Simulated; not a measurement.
# Fe2As4, PBE: a self-consistent calculation at fixed positions

Program: an electronic-structure code (development build), plane waves with its own PAW datasets. The cell is strained, with displaced atoms. It was generated, and needn't be a real material.

## Input

Lengths are in Å, energies in eV and positions fractional. Keys for the starting density, mixing and convergence are left out.

```yaml
crystal:
  lattice:
    - [5.396132, -0.07721, -0.068707]
    - [-0.087181, 6.047553, 0.050597]
    - [-0.037355, 0.024363, 2.966191]
  atoms:
    - { symbol: Fe, position: [0.006772, 0.007713, 0.989622] }
    - { symbol: Fe, position: [0.500718, 0.496734, 0.514094] }
    - { symbol: As, position: [0.177874, 0.367516, 0.006248] }
    - { symbol: As, position: [0.811814, 0.650085, 0.000697] }
    - { symbol: As, position: [0.670839, 0.139885, 0.523439] }
    - { symbol: As, position: [0.324668, 0.864884, 0.505538] }
kpoints:
  mp_grid: { grid: [4, 3, 6], shift: [0.5, 0.5, 0.5] }
magnetization:
  spin_polarized: false
scf:
  occupations: { method: fermi_dirac }
  lower_state_search: "off"
hamiltonian:
  pseudopotentials: { kind: paw }
  xc: pbe
basis:
  ecutwfc: 420
```

## Result

- Free energy: -28386.8538 eV per cell, -4731.1423 eV per atom (its zero depends on the PAW datasets)
- Energy extrapolated to zero smearing: -28386.8199 eV per cell
- Valence electrons: 92
- k-points at the start of the run: 36
- Spin: not polarised

Electrons near each atom are the smooth valence density's integral over a sphere (radii in Å: Fe 1.40, As 1.40). The spheres may overlap, only waves up to 11 Å⁻¹ are summed, and the values aren't ionic charges.

| Atom | Electrons |
|---|---|
| Fe 1 | 16.06 |
| Fe 2 | 16.13 |
| As 3 | 14.16 |
| As 4 | 14.14 |
| As 5 | 14.14 |
| As 6 | 14.14 |

Long-wave Fourier components of the smooth valence density, as its integral over the cell times exp(-iG·r), in electrons:

| h k l | d, Å | Re | Im |
|---|---|---|---|
| 0 1 0 | 6.045 | 0.48 | -0.35 |
| 1 0 0 | 5.393 | -1.46 | -0.38 |
| 1 -1 0 | 4.082 | 14.0 | 0.00 |
| 1 1 0 | 3.969 | 12.3 | -0.48 |
| 0 2 0 | 3.023 | 15.7 | -0.09 |
| 0 0 1 | 2.965 | 0.12 | 3.15 |
| 2 0 0 | 2.697 | -1.56 | -2.11 |
| 0 1 1 | 2.679 | -1.68 | 1.56 |
| 1 -2 0 | 2.669 | -32.5 | -2.15 |
| 0 1 -1 | 2.646 | -2.89 | -0.64 |
| 1 0 -1 | 2.626 | 38.2 | 1.15 |
| 1 2 0 | 2.605 | 31.6 | -3.24 |
| 1 0 1 | 2.571 | 35.3 | -1.23 |
| 2 -1 0 | 2.489 | 21.8 | 2.21 |

This state isn't known to be the ground state.
